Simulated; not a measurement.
# DyBrBi2Cl4, PBE +U: a self-consistent calculation at fixed positions

Program: an electronic-structure code (development build), plane waves with its own PAW datasets. The cell is a known structure type with other elements put in, at an estimated volume. It was generated, and needn't be a real material.

## Input

Lengths are in Å, energies in eV and positions fractional. Keys for the starting density, mixing and convergence are left out.

```yaml
crystal:
  lattice:
    - [4.392821, 0.0, 0.0]
    - [0.0, 4.392821, 0.0]
    - [0.0, 0.0, 10.372992]
  atoms:
    - { symbol: Dy, position: [0.0, 0.0, 0.0], spin: 5.0 }
    - { symbol: Br, position: [0.0, 0.0, 0.5] }
    - { symbol: Bi, position: [0.5, 0.5, 0.7277] }
    - { symbol: Bi, position: [0.5, 0.5, 0.2723] }
    - { symbol: Cl, position: [0.5, 0.0, 0.85] }
    - { symbol: Cl, position: [0.0, 0.5, 0.85] }
    - { symbol: Cl, position: [0.5, 0.0, 0.15] }
    - { symbol: Cl, position: [0.0, 0.5, 0.15] }
kpoints:
  mp_grid: { grid: [4, 4, 2], shift: [0.5, 0.5, 0.0] }
magnetization:
  spin_polarized: true
scf:
  occupations: { method: fermi_dirac, width: 0.0963 }
hamiltonian:
  pseudopotentials: { kind: paw }
  xc: pbe
  hubbard:
    projectors: atomic
    sites: [{ species: Dy, l: f, u_eff: 7.1 }]
    double_counting: amf
basis:
  ecutwfc: 420
```

## Result

- Free energy: -42509.2833 eV per cell, -5313.6604 eV per atom (its zero depends on the PAW datasets)
- Energy extrapolated to zero smearing: -42509.1954 eV per cell
- Valence electrons: 85
- k-points at the start of the run: 16 (the crystal's symmetry wasn't imposed)
- Spin: collinear
- Total spin moment of the cell: about -0.1 μB

Electrons near each atom are the smooth valence density's integral over a sphere (radii in Å: Dy 1.40, Br 1.40, Bi 1.40, Cl 1.28). The spheres may overlap, only waves up to 11 Å⁻¹ are summed, and the values aren't ionic charges. The spin moments are the program's own, from other spheres that don't overlap.

| Atom | Electrons | Spin moment, μB |
|---|---|---|
| Dy 1 | 18.17 | 0.00 |
| Br 2 | 5.96 | 0.00 |
| Bi 3 | 12.86 | -0.01 |
| Bi 4 | 12.86 | -0.01 |
| Cl 5 | 6.44 | 0.00 |
| Cl 6 | 6.44 | 0.00 |
| Cl 7 | 6.44 | 0.00 |
| Cl 8 | 6.44 | 0.00 |

Eigenvalues of the Hubbard occupation matrices (spin up; spin down):

- Dy 1 4f: 0.00 0.01 0.99 0.99 0.99 0.99 0.99; 0.00 0.01 0.99 0.99 0.99 0.99 0.99

Long-wave Fourier components of the smooth valence density, as its integral over the cell times exp(-iG·r), in electrons:

| h k l | d, Å | Re | Im |
|---|---|---|---|
| 0 0 1 | 10.373 | 23.9 | 0.00 |
| 0 0 2 | 5.186 | -6.95 | 0.00 |
| 0 1 0 | 4.393 | -0.99 | 0.00 |
| 1 0 0 | 4.393 | -0.99 | 0.00 |
| 0 1 1 | 4.045 | 13.6 | 0.00 |
| 0 1 -1 | 4.045 | 13.6 | 0.00 |
| 1 0 1 | 4.045 | 13.6 | 0.00 |
| 1 0 -1 | 4.045 | 13.6 | 0.00 |
| 0 0 3 | 3.458 | 1.84 | 0.00 |
| 0 1 2 | 3.352 | 34.0 | 0.00 |
| 0 1 -2 | 3.352 | 34.0 | 0.00 |
| 1 0 2 | 3.352 | 34.0 | 0.00 |
| 1 0 -2 | 3.352 | 34.0 | 0.00 |
| 1 1 0 | 3.106 | 17.9 | 0.00 |

A later search on this cell and these settings reached a state 2.0 meV per atom lower, so the state above isn't the ground state. An open f shell has many self-consistent states, and a run often ends in a higher one.
